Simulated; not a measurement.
# CuC2N2Se2, PBE with spin-orbit coupling: a self-consistent calculation at fixed positions

Program: an electronic-structure code (development build), plane waves with its own PAW datasets. The cell is a known structure type with other elements put in, then strained and with its atoms displaced. It was generated, and needn't be a real material.

## Input

Lengths are in Å, energies in eV and positions fractional. Keys for the starting density, mixing and convergence are left out.

```yaml
crystal:
  lattice:
    - [4.111485, -0.017753, 0.007313]
    - [1.719914, 5.44108, 0.016371]
    - [0.553366, 1.173614, 6.253084]
  atoms:
    - { symbol: Cu, position: [0.959549, 0.002551, 0.981673], spin: 1, spin_axis: [0.08665, 0.18377, 0.97914] }
    - { symbol: C, position: [0.210312, 0.503505, 0.742877] }
    - { symbol: C, position: [0.767491, 0.505151, 0.191633] }
    - { symbol: "N", position: [0.823242, 0.28926, 0.160217] }
    - { symbol: "N", position: [0.142703, 0.721699, 0.854535] }
    - { symbol: Se, position: [0.317924, 0.238807, 0.710218] }
    - { symbol: Se, position: [0.713452, 0.770516, 0.293463] }
kpoints:
  mp_grid: { grid: [5, 4, 3], shift: [0.0, 0.0, 0.5] }
magnetization:
  noncollinear: true
  spin_orbit: true
scf:
  occupations: { method: gaussian, width: 0.1858 }
hamiltonian:
  pseudopotentials: { kind: paw_fr }
  xc: pbe
basis:
  ecutwfc: 420
```

## Result

- Free energy: -18826.4255 eV per cell, -2689.4894 eV per atom (its zero depends on the PAW datasets)
- Energy extrapolated to zero smearing: -18826.4006 eV per cell
- Valence electrons: 69
- k-points at the start of the run: 60
- Spin: spinor wavefunctions
- Total spin moment of the cell: about (0.1, 0.2, 0.6) μB

Electrons near each atom are the smooth valence density's integral over a sphere (radii in Å: Cu 1.40, C 1.06, N 1.02, Se 1.40). The spheres may overlap, only waves up to 11 Å⁻¹ are summed, and the values aren't ionic charges. The spin moments are the program's own, under a smooth weight round each atom that overlaps its neighbours', so an atom can show some of a neighbour's spin and they needn't add up to the total.

| Atom | Electrons | Spin moment (x, y, z), μB |
|---|---|---|
| Cu 1 | 18.62 | 0.05, 0.07, 0.21 |
| C 2 | 4.48 | 0.00, 0.01, 0.01 |
| C 3 | 4.58 | 0.00, 0.01, 0.02 |
| N 4 | 5.14 | 0.01, 0.02, 0.05 |
| N 5 | 4.74 | 0.05, 0.08, 0.24 |
| Se 6 | 15.82 | 0.01, 0.01, 0.03 |
| Se 7 | 15.36 | 0.02, 0.02, 0.07 |

Long-wave Fourier components of the smooth valence density, as its integral over the cell times exp(-iG·r), in electrons:

| h k l | d, Å | Re | Im |
|---|---|---|---|
| 0 0 1 | 6.249 | 16.4 | 2.03 |
| 0 1 0 | 5.352 | 11.5 | -0.02 |
| 0 1 1 | 4.503 | 32.4 | 1.03 |
| 1 0 0 | 3.924 | 12.7 | 5.25 |
| 0 1 -1 | 3.734 | -4.10 | -1.34 |
| 1 1 0 | 3.712 | -3.78 | 7.10 |
| 1 1 1 | 3.438 | 8.96 | 3.93 |
| 1 0 1 | 3.367 | 49.0 | 4.75 |
| 1 0 -1 | 3.281 | -11.3 | 3.98 |
| 0 0 2 | 3.125 | -11.3 | 2.24 |
| 1 1 -1 | 2.992 | 35.1 | 0.73 |
| 0 1 2 | 2.950 | -0.15 | 5.98 |
| 1 -1 0 | 2.804 | 25.9 | 1.59 |
| 0 2 0 | 2.676 | -7.67 | 1.05 |

This state isn't known to be the ground state.
